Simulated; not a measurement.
# N8Be4Si4Ba4F4Cl4, a composed functional: a self-consistent calculation at fixed positions

Program: an electronic-structure code (development build), plane waves with its own PAW datasets. The cell is a stack of two films. It was generated, and needn't be a real material.

## Input

Lengths are in Å, energies in eV and positions fractional. Keys for the starting density, mixing and convergence are left out.

```yaml
crystal:
  lattice:
    - [4.597215, 0.046111, 0.012461]
    - [0.047652, 4.789765, 0.08739]
    - [0.05478, 0.371739, 20.198991]
  atoms:
    - { symbol: "N", position: [0.067526, 0.878492, 0.116007] }
    - { symbol: "N", position: [0.578656, 0.712585, 0.032543] }
    - { symbol: "N", position: [0.558309, 0.221782, 0.275043] }
    - { symbol: "N", position: [0.09405, 0.373419, 0.200806] }
    - { symbol: Be, position: [0.665124, 0.916859, 0.276677] }
    - { symbol: Be, position: [0.20624, 0.722758, 0.192861] }
    - { symbol: Be, position: [0.200567, 0.196684, 0.116855] }
    - { symbol: Be, position: [0.696385, 0.37549, 0.041995] }
    - { symbol: "N", position: [0.099371, 0.873028, 0.265147] }
    - { symbol: "N", position: [0.576006, 0.694003, 0.197618] }
    - { symbol: "N", position: [0.568454, 0.211599, 0.120018] }
    - { symbol: "N", position: [0.084545, 0.383009, 0.046653] }
    - { symbol: Si, position: [0.712283, 0.879942, 0.11838] }
    - { symbol: Si, position: [0.186694, 0.727557, 0.043091] }
    - { symbol: Si, position: [0.218044, 0.224373, 0.267413] }
    - { symbol: Si, position: [0.686771, 0.381249, 0.193105] }
    - { symbol: Ba, position: [0.178093, 0.043027, 0.545451] }
    - { symbol: Ba, position: [0.161997, 0.016201, 0.87589] }
    - { symbol: Ba, position: [0.651899, 0.518056, 0.415092] }
    - { symbol: Ba, position: [0.648323, 0.552582, 0.754442] }
    - { symbol: F, position: [0.631735, 0.054306, 0.485966] }
    - { symbol: F, position: [0.656454, 0.048277, 0.8167] }
    - { symbol: F, position: [0.201375, 0.560102, 0.479511] }
    - { symbol: F, position: [0.122375, 0.546217, 0.806149] }
    - { symbol: Cl, position: [0.188123, 0.04724, 0.360573] }
    - { symbol: Cl, position: [0.138356, 0.062232, 0.700268] }
    - { symbol: Cl, position: [0.659138, 0.565026, 0.599474] }
    - { symbol: Cl, position: [0.67924, 0.547952, 0.926263] }
kpoints:
  mp_grid: { grid: [4, 4, 1], shift: [0.5, 0.5, 0.0] }
magnetization:
  spin_polarized: false
scf:
  occupations: { method: gaussian, width: 0.0119 }
  lower_state_search: "off"
hamiltonian:
  pseudopotentials: { kind: paw }
  xc: { exchange: rpw86, correlation: none }
basis:
  ecutwfc: 420
```

## Result

- Free energy: -37205.4491 eV per cell, -1328.7660 eV per atom (its zero depends on the PAW datasets)
- Energy extrapolated to zero smearing: -37205.4491 eV per cell
- Valence electrons: 160
- k-points at the start of the run: 8
- Spin: not polarised

Electrons near each atom are the smooth valence density's integral over a sphere (radii in Å: N 1.02, Be 1.31, Si 1.40, Ba 1.40, F 0.96, Cl 1.28). The spheres may overlap, only waves up to 11 Å⁻¹ are summed, and the values aren't ionic charges.

| Atom | Electrons |
|---|---|
| N 1 | 5.44 |
| N 2 | 4.98 |
| N 3 | 5.39 |
| N 4 | 5.31 |
| Be 5 | 2.73 |
| Be 6 | 3.48 |
| Be 7 | 3.48 |
| Be 8 | 2.71 |
| N 9 | 5.02 |
| N 10 | 5.33 |
| N 11 | 5.32 |
| N 12 | 5.05 |
| Si 13 | 5.26 |
| Si 14 | 4.74 |
| Si 15 | 6.30 |
| Si 16 | 5.43 |
| Ba 17 | 7.32 |
| Ba 18 | 7.30 |
| Ba 19 | 7.31 |
| Ba 20 | 7.34 |
| F 21 | 6.71 |
| F 22 | 6.71 |
| F 23 | 6.70 |
| F 24 | 6.72 |
| Cl 25 | 6.47 |
| Cl 26 | 6.22 |
| Cl 27 | 6.22 |
| Cl 28 | 6.27 |

Long-wave Fourier components of the smooth valence density, as its integral over the cell times exp(-iG·r), in electrons:

| h k l | d, Å | Re | Im |
|---|---|---|---|
| 0 0 1 | 20.189 | 4.97 | -11.0 |
| 0 0 2 | 10.094 | -5.94 | -1.43 |
| 0 0 3 | 6.730 | -27.5 | -8.46 |
| 0 0 4 | 5.047 | 10.3 | -9.75 |
| 0 1 0 | 4.787 | -0.36 | 0.36 |
| 0 1 1 | 4.696 | -9.02 | 1.55 |
| 0 1 -1 | 4.620 | -0.68 | 7.42 |
| 1 0 0 | 4.596 | -3.42 | -2.77 |
| 1 0 1 | 4.487 | -1.16 | 6.82 |
| 1 0 -1 | 4.477 | 7.89 | 2.19 |
| 0 1 2 | 4.388 | -3.42 | 7.04 |
| 0 1 -2 | 4.265 | -6.65 | 3.33 |
| 1 0 2 | 4.191 | -3.05 | 0.06 |
| 1 0 -2 | 4.176 | -4.35 | 2.49 |

This state isn't known to be the ground state.
